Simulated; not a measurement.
# C5ONH13, r2SCAN: a self-consistent calculation at fixed positions

Program: an electronic-structure code (development build), plane waves with its own PAW datasets. The system is an isolated atom, molecule or cluster in a periodic box.

## Input

Lengths are in Å, energies in eV and positions fractional. Keys for the starting density, mixing and convergence are left out.

```yaml
crystal:
  lattice:
    - [12.449808, 0.0, 0.0]
    - [0.0, 11.431682, 0.0]
    - [0.0, 0.0, 12.842665]
  atoms:
    - { symbol: C, position: [0.491676739, 0.554935655, 0.588940092] }
    - { symbol: C, position: [0.510444677, 0.563743355, 0.466190003] }
    - { symbol: C, position: [0.614859833, 0.494662056, 0.433695251] }
    - { symbol: C, position: [0.416175565, 0.525879015, 0.401407643] }
    - { symbol: C, position: [0.40640315, 0.396937713, 0.397919014] }
    - { symbol: O, position: [0.472345236, 0.439972881, 0.606253075] }
    - { symbol: "N", position: [0.370073281, 0.42736941, 0.627861536] }
    - { symbol: H, position: [0.417806133, 0.610121102, 0.604225382] }
    - { symbol: H, position: [0.557801319, 0.587121548, 0.619647786] }
    - { symbol: H, position: [0.520712894, 0.649174656, 0.449848473] }
    - { symbol: H, position: [0.607169415, 0.469607199, 0.35507427] }
    - { symbol: H, position: [0.622954791, 0.42193174, 0.483674173] }
    - { symbol: H, position: [0.677864609, 0.558340452, 0.454843544] }
    - { symbol: H, position: [0.33838921, 0.554608069, 0.437191233] }
    - { symbol: H, position: [0.422820408, 0.565885627, 0.328111792] }
    - { symbol: H, position: [0.470982425, 0.350825344, 0.436112224] }
    - { symbol: H, position: [0.415851984, 0.368865257, 0.312281278] }
    - { symbol: H, position: [0.33603012, 0.366613903, 0.415688517] }
    - { symbol: H, position: [0.343045571, 0.465855939, 0.687718722] }
    - { symbol: H, position: [0.322135391, 0.438610433, 0.569561754] }
kpoints:
  mp_grid: { grid: [1, 1, 1], shift: [0.0, 0.0, 0.0] }
magnetization:
  spin_polarized: false
scf:
  occupations: { method: fermi_dirac, width: 0.0204 }
  lower_state_search: "off"
hamiltonian:
  pseudopotentials: { kind: paw }
  xc: r2scan
basis:
  ecutwfc: 500
```

## Result

- Free energy: -2417.0213 eV per cell, -120.8511 eV per atom (its zero depends on the PAW datasets)
- Energy extrapolated to zero smearing: -2417.0213 eV per cell
- Valence electrons: 44
- k-points at the start of the run: 1
- Spin: not polarised

Electrons near each atom are the smooth valence density's integral over a sphere (radii in Å: C 1.06, O 0.95, N 1.02, H 0.66). The spheres may overlap, only waves up to 11 Å⁻¹ are summed, and the values aren't ionic charges.

| Atom | Electrons |
|---|---|
| C 1 | 5.01 |
| C 2 | 4.71 |
| C 3 | 4.65 |
| C 4 | 4.79 |
| C 5 | 4.81 |
| O 6 | 6.20 |
| N 7 | 5.91 |
| H 8 | 0.85 |
| H 9 | 1.04 |
| H 10 | 1.02 |
| H 11 | 0.92 |
| H 12 | 0.93 |
| H 13 | 0.87 |
| H 14 | 0.86 |
| H 15 | 0.94 |
| H 16 | 0.90 |
| H 17 | 0.82 |
| H 18 | 1.06 |
| H 19 | 1.12 |
| H 20 | 1.08 |

Long-wave Fourier components of the smooth valence density, as its integral over the cell times exp(-iG·r), in electrons:

| h k l | d, Å | Re | Im |
|---|---|---|---|
| 0 0 1 | 12.843 | -34.6 | 0.38 |
| 1 0 0 | 12.450 | -35.7 | -8.34 |
| 0 1 0 | 11.432 | -38.0 | -3.97 |
| 1 0 1 | 8.939 | 30.4 | 4.68 |
| 1 0 -1 | 8.939 | 25.9 | 5.90 |
| 0 1 1 | 8.539 | 30.4 | 1.57 |
| 0 1 -1 | 8.539 | 29.5 | 3.07 |
| 1 1 0 | 8.420 | 27.0 | 9.09 |
| 1 -1 0 | 8.420 | 34.6 | 4.20 |
| 1 1 1 | 7.042 | -24.2 | -5.07 |
| 1 1 -1 | 7.042 | -19.1 | -5.73 |
| 1 -1 1 | 7.042 | -29.2 | -1.36 |
| 1 -1 -1 | 7.042 | -24.9 | -4.34 |
| 0 0 2 | 6.421 | 13.4 | 0.18 |

This state isn't known to be the ground state.
